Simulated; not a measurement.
# Zn3Ti, r2SCAN0: a self-consistent calculation at fixed positions

Program: an electronic-structure code (development build), plane waves with its own PAW datasets. The cell matches entry 1527931 of the Crystallography Open Database, at 0.978 times its volume per atom.

## Input

Lengths are in Å, energies in eV and positions fractional. Keys for the starting density, mixing and convergence are left out.

```yaml
crystal:
  lattice:
    - [3.90251011, 0.0, 0.0]
    - [0.0, 3.90251011, 0.0]
    - [0.0, 0.0, 3.90251011]
  atoms:
    - { symbol: Zn, position: [0.0, 0.5, 0.5] }
    - { symbol: Zn, position: [0.5, 0.0, 0.5] }
    - { symbol: Zn, position: [0.5, 0.5, 0.0] }
    - { symbol: Ti, position: [0.0, 0.0, 0.0], spin: 1.0 }
kpoints:
  mp_grid: { grid: [5, 5, 5], shift: [0, 0, 0] }
magnetization:
  spin_polarized: true
scf:
  occupations: { method: fermi_dirac }
hamiltonian:
  pseudopotentials: { kind: paw }
  xc: r2scan0
basis:
  ecutwfc: 500
```

## Result

- Free energy: -12476.1987 eV per cell, -3119.0497 eV per atom (its zero depends on the PAW datasets)
- Energy extrapolated to zero smearing: -12476.1950 eV per cell
- Valence electrons: 48
- k-points at the start of the run: 10
- Spin: collinear
- Total spin moment of the cell: about 1.4 μB

Electrons near each atom are the smooth valence density's integral over a sphere (radii in Å: Zn 1.40, Ti 1.40). The spheres may overlap, only waves up to 11 Å⁻¹ are summed, and the values aren't ionic charges. The spin moments are the program's own, from other spheres that don't overlap.

| Atom | Electrons | Spin moment, μB |
|---|---|---|
| Zn 1 | 11.46 | 0.04 |
| Zn 2 | 11.46 | 0.04 |
| Zn 3 | 11.46 | 0.04 |
| Ti 4 | 10.77 | 0.92 |

Long-wave Fourier components of the smooth valence density, as its integral over the cell times exp(-iG·r), in electrons:

| h k l | d, Å | Re | Im |
|---|---|---|---|
| 0 0 1 | 3.902 | -0.87 | 0.00 |
| 0 1 0 | 3.902 | -0.87 | 0.00 |
| 1 0 0 | 3.902 | -0.87 | 0.00 |
| 0 1 1 | 2.760 | -1.41 | 0.00 |
| 0 1 -1 | 2.760 | -1.41 | 0.00 |
| 1 0 1 | 2.760 | -1.41 | 0.00 |
| 1 0 -1 | 2.760 | -1.41 | 0.00 |
| 1 1 0 | 2.760 | -1.41 | 0.00 |
| 1 -1 0 | 2.760 | -1.41 | 0.00 |
| 1 1 1 | 2.253 | 26.5 | 0.00 |
| 1 1 -1 | 2.253 | 26.5 | 0.00 |
| 1 -1 1 | 2.253 | 26.5 | 0.00 |
| 1 -1 -1 | 2.253 | 26.5 | 0.00 |
| 0 0 2 | 1.951 | 23.5 | 0.00 |

This state isn't known to be the ground state.
